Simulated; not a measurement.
# CsBr, a composed functional: a self-consistent calculation at fixed positions

Program: an electronic-structure code (development build), plane waves with its own PAW datasets. The cell is a known structure type with other elements put in, then strained and with its atoms displaced. It was generated, and needn't be a real material.

## Input

Lengths are in Å, energies in eV and positions fractional. Keys for the starting density, mixing and convergence are left out.

```yaml
crystal:
  lattice:
    - [0.019918, 3.657884, 3.592482]
    - [3.740154, 0.031565, 3.580835]
    - [3.682401, 3.588484, 0.089318]
  atoms:
    - { symbol: Cs, position: [0.042243, 0.005023, 0.038216] }
    - { symbol: Br, position: [0.485594, 0.534042, 0.441623] }
kpoints:
  mp_grid: { grid: [3, 3, 3], shift: [0, 0, 0] }
magnetization:
  spin_polarized: false
scf:
  occupations: { method: fermi_dirac, width: 0.0505 }
hamiltonian:
  pseudopotentials: { kind: paw }
  xc:
    exchange: hjs_pbesol
    correlation: pbesol
    exx: { coeff: 0.276, omega: 0.212 }
basis:
  ecutwfc: 420
```

## Result

The hybrid ran on the mesh above. Its free energy and density were then corrected to a 4×4×5 mesh, by adding the change that a PBEsol run showed between the two meshes.

- Free energy: -8372.9839 eV per cell, -4186.4920 eV per atom (its zero depends on the PAW datasets)
- Valence electrons: 16
- k-points at the start of the run: 14
- Spin: not polarised

Electrons near each atom are the smooth valence density's integral over a sphere (radii in Å: Cs 1.40, Br 1.40). The spheres may overlap, only waves up to 11 Å⁻¹ are summed, and the values aren't ionic charges.

| Atom | Electrons |
|---|---|
| Cs 1 | 6.71 |
| Br 2 | 6.13 |

Long-wave Fourier components of the smooth valence density, as its integral over the cell times exp(-iG·r), in electrons:

| h k l | d, Å | Re | Im |
|---|---|---|---|
| 1 1 1 | 4.230 | -0.23 | -3.67 |
| 1 0 0 | 4.198 | 0.16 | -1.71 |
| 0 1 0 | 4.177 | 0.41 | 0.81 |
| 0 0 1 | 4.090 | 0.47 | -2.76 |
| 0 1 1 | 3.700 | 8.12 | -0.52 |
| 1 0 1 | 3.606 | 7.12 | -0.23 |
| 1 1 0 | 3.540 | 7.63 | -1.64 |
| 1 -1 0 | 2.597 | 3.99 | 0.15 |
| 1 2 1 | 2.586 | 3.77 | -1.05 |
| 1 1 2 | 2.569 | 3.08 | -0.27 |
| 2 1 1 | 2.563 | 3.27 | -0.78 |
| 1 0 -1 | 2.531 | 3.77 | -0.57 |
| 0 1 -1 | 2.491 | 3.31 | -0.63 |
| 0 2 1 | 2.231 | -0.08 | -0.29 |

This state isn't known to be the ground state.
